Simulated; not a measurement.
# Na2Cr2Se4, PBE: a self-consistent calculation at fixed positions

Program: an electronic-structure code (development build), plane waves with its own PAW datasets. The cell is strained, with displaced atoms. It was generated, and needn't be a real material.

## Input

Lengths are in Å, energies in eV and positions fractional. Keys for the starting density, mixing and convergence are left out.

```yaml
crystal:
  lattice:
    - [5.917502, 3.269604, 0.012443]
    - [-1.910975, 3.163038, 0.007784]
    - [-0.026552, -2.107777, 6.910096]
  atoms:
    - { symbol: Na, position: [0.244786, 0.65346, 0.487007] }
    - { symbol: Na, position: [0.739441, 0.332716, 0.53255] }
    - { symbol: Cr, position: [0.957214, 0.02433, 0.030962] }
    - { symbol: Cr, position: [0.452785, 0.459693, 0.020687] }
    - { symbol: Se, position: [0.133482, 0.40753, 0.830245] }
    - { symbol: Se, position: [0.630644, 0.841237, 0.787718] }
    - { symbol: Se, position: [0.410528, 0.058497, 0.207221] }
    - { symbol: Se, position: [0.841232, 0.710745, 0.259604] }
kpoints:
  mp_grid: { grid: [3, 5, 3], shift: [0.0, 0.0, 0.5] }
magnetization:
  spin_polarized: false
scf:
  occupations: { method: fermi_dirac }
  lower_state_search: "off"
hamiltonian:
  pseudopotentials: { kind: paw }
  xc: pbe
basis:
  ecutwfc: 420
```

## Result

- Free energy: -31606.7817 eV per cell, -3950.8477 eV per atom (its zero depends on the PAW datasets)
- Energy extrapolated to zero smearing: -31606.5649 eV per cell
- Valence electrons: 110
- k-points at the start of the run: 23
- Spin: not polarised

Electrons near each atom are the smooth valence density's integral over a sphere (radii in Å: Na 1.40, Cr 1.40, Se 1.40). The spheres may overlap, only waves up to 11 Å⁻¹ are summed, and the values aren't ionic charges.

| Atom | Electrons |
|---|---|
| Na 1 | 8.22 |
| Na 2 | 8.42 |
| Cr 3 | 13.01 |
| Cr 4 | 13.42 |
| Se 5 | 15.06 |
| Se 6 | 15.00 |
| Se 7 | 15.21 |
| Se 8 | 15.04 |

Long-wave Fourier components of the smooth valence density, as the integral over the cell of the density times exp(-iG·r), in electrons:

| h k l | d, Å | Re | Im |
|---|---|---|---|
| 0 0 1 | 6.916 | 22.5 | -4.78 |
| 1 0 0 | 6.672 | -4.84 | 4.05 |
| 1 0 -1 | 5.229 | -2.69 | -7.39 |
| 1 0 1 | 4.464 | 0.43 | -3.55 |
| 0 1 0 | 3.571 | -2.61 | 6.41 |
| 0 1 -1 | 3.564 | 2.84 | 4.85 |
| 0 0 2 | 3.458 | -6.40 | 2.71 |
| 2 0 0 | 3.336 | 1.21 | 7.32 |
| 1 0 -2 | 3.288 | 1.35 | -15.9 |
| 1 -1 0 | 3.255 | 9.39 | 9.25 |
| 2 0 -1 | 3.208 | -12.7 | 11.1 |
| 1 1 -1 | 3.149 | -6.73 | 6.29 |
| 1 -1 1 | 3.138 | -8.36 | 6.76 |
| 1 1 0 | 3.053 | -13.9 | 9.49 |

This state isn't known to be the ground state. Spin polarisation was switched off, and a magnetic state may lie much lower.
